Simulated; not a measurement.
# ReCs2Cl6, a composed functional: a self-consistent calculation at fixed positions

Program: an electronic-structure code (development build), plane waves with its own PAW datasets. The cell is a known structure type with other elements put in, then strained and with its atoms displaced. It was generated, and needn't be a real material.

## Input

Lengths are in Å, energies in eV and positions fractional. Keys for the starting density, mixing and convergence are left out.

```yaml
crystal:
  lattice:
    - [0.035329, 5.183631, 5.154654]
    - [5.200721, 0.008621, 5.181362]
    - [5.178781, 5.188398, 0.030561]
  atoms:
    - { symbol: Re, position: [0.0145, 0.973692, 0.990976] }
    - { symbol: Cs, position: [0.243356, 0.261088, 0.241933] }
    - { symbol: Cs, position: [0.718303, 0.736611, 0.775194] }
    - { symbol: Cl, position: [0.794846, 0.180635, 0.278687] }
    - { symbol: Cl, position: [0.230628, 0.75446, 0.26085] }
    - { symbol: Cl, position: [0.196973, 0.775098, 0.775861] }
    - { symbol: Cl, position: [0.79882, 0.238197, 0.746647] }
    - { symbol: Cl, position: [0.247649, 0.199384, 0.785089] }
    - { symbol: Cl, position: [0.747172, 0.794441, 0.247802] }
kpoints:
  mp_grid: { grid: [3, 3, 3], shift: [0.5, 0.0, 0.5] }
magnetization:
  spin_polarized: false
scf:
  occupations: { method: cold, width: 0.0207 }
  lower_state_search: "off"
hamiltonian:
  pseudopotentials: { kind: paw }
  xc: { exchange: { slater: 0.17, b88: 0.83 }, correlation: pbesol }
basis:
  ecutwfc: 420
```

## Result

- Free energy: -28647.3108 eV per cell, -3183.0345 eV per atom (its zero depends on the PAW datasets)
- Energy extrapolated to zero smearing: -28647.3101 eV per cell
- Valence electrons: 75
- k-points at the start of the run: 14
- Spin: not polarised

Electrons near each atom are the smooth valence density's integral over a sphere (radii in Å: Re 1.40, Cs 1.40, Cl 1.28). The spheres may overlap, only waves up to 11 Å⁻¹ are summed, and the values aren't ionic charges.

| Atom | Electrons |
|---|---|
| Re 1 | 13.66 |
| Cs 2 | 6.69 |
| Cs 3 | 6.69 |
| Cl 4 | 6.19 |
| Cl 5 | 6.18 |
| Cl 6 | 6.37 |
| Cl 7 | 6.22 |
| Cl 8 | 6.23 |
| Cl 9 | 6.25 |

Long-wave Fourier components of the smooth valence density, as the integral over the cell of the density times exp(-iG·r), in electrons:

| h k l | d, Å | Re | Im |
|---|---|---|---|
| 1 1 1 | 5.997 | 16.4 | 1.21 |
| 0 1 0 | 5.984 | 18.9 | 2.50 |
| 0 0 1 | 5.950 | 14.5 | 0.35 |
| 1 0 0 | 5.943 | 17.5 | -1.31 |
| 1 0 1 | 5.182 | 10.5 | -2.45 |
| 0 1 1 | 5.172 | 11.1 | 2.62 |
| 1 1 0 | 5.152 | 11.5 | 0.07 |
| 1 2 1 | 3.671 | 10.1 | 2.18 |
| 1 1 2 | 3.665 | 9.02 | 3.17 |
| 1 -1 0 | 3.656 | 10.3 | 0.28 |
| 2 1 1 | 3.655 | 9.20 | 4.13 |
| 0 1 -1 | 3.652 | 8.92 | 2.71 |
| 1 0 -1 | 3.630 | 9.05 | -3.31 |
| 1 2 2 | 3.130 | 8.59 | 2.68 |

This state isn't known to be the ground state.
